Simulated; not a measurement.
# Ti2Pr2Ge2, PBE: a self-consistent calculation at fixed positions

Program: an electronic-structure code (development build), plane waves with its own PAW datasets. The cell is strained, with displaced atoms. It was generated, and needn't be a real material.

## Input

Lengths are in Å, energies in eV and positions fractional. Keys for the starting density, mixing and convergence are left out.

```yaml
crystal:
  lattice:
    - [4.220295, -0.06829, 0.017965]
    - [-0.06829, 4.329326, -0.098989]
    - [0.034351, -0.189274, 8.031615]
  atoms:
    - { symbol: Ti, position: [0.753416, 0.266278, 0.000732] }
    - { symbol: Ti, position: [0.248994, 0.756102, 0.004668] }
    - { symbol: Pr, position: [0.234324, 0.266975, 0.650316] }
    - { symbol: Pr, position: [0.765175, 0.745685, 0.341579] }
    - { symbol: Ge, position: [0.2475, 0.238455, 0.216661] }
    - { symbol: Ge, position: [0.753255, 0.770898, 0.783655] }
kpoints:
  mp_grid: { grid: [4, 4, 3], shift: [0.5, 0.5, 0.0] }
magnetization:
  spin_polarized: false
scf:
  occupations: { method: fermi_dirac }
  lower_state_search: "off"
hamiltonian:
  pseudopotentials: { kind: paw }
  xc: pbe
basis:
  ecutwfc: 420
```

## Result

- Free energy: -27460.6143 eV per cell, -4576.7691 eV per atom (its zero depends on the PAW datasets)
- Energy extrapolated to zero smearing: -27460.0830 eV per cell
- Valence electrons: 78
- k-points at the start of the run: 24
- Spin: not polarised

Electrons near each atom are the smooth valence density's integral over a sphere (radii in Å: Ti 1.40, Pr 1.40, Ge 1.40). The spheres may overlap, only waves up to 11 Å⁻¹ are summed, and the values aren't ionic charges.

| Atom | Electrons |
|---|---|
| Ti 1 | 10.76 |
| Ti 2 | 10.77 |
| Pr 3 | 10.38 |
| Pr 4 | 10.40 |
| Ge 5 | 13.08 |
| Ge 6 | 13.04 |

Long-wave Fourier components of the smooth valence density, as its integral over the cell times exp(-iG·r), in electrons:

| h k l | d, Å | Re | Im |
|---|---|---|---|
| 0 0 1 | 8.025 | 14.9 | -0.71 |
| 0 1 0 | 4.324 | 0.64 | 0.03 |
| 1 0 0 | 4.219 | 2.28 | 0.01 |
| 0 0 2 | 4.013 | -8.55 | -0.85 |
| 0 1 -1 | 3.882 | 9.36 | 0.20 |
| 1 0 1 | 3.746 | -9.98 | 0.37 |
| 0 1 1 | 3.735 | -8.47 | 0.48 |
| 1 0 -1 | 3.723 | 9.04 | 0.28 |
| 1 -1 0 | 3.069 | 16.2 | 0.07 |
| 0 1 -2 | 3.011 | 15.8 | -1.10 |
| 1 1 0 | 2.973 | -15.8 | -0.09 |
| 1 0 2 | 2.918 | -18.5 | -0.50 |
| 1 -1 1 | 2.903 | -19.0 | -1.08 |
| 1 0 -2 | 2.897 | 17.3 | -0.45 |

This state isn't known to be the ground state.
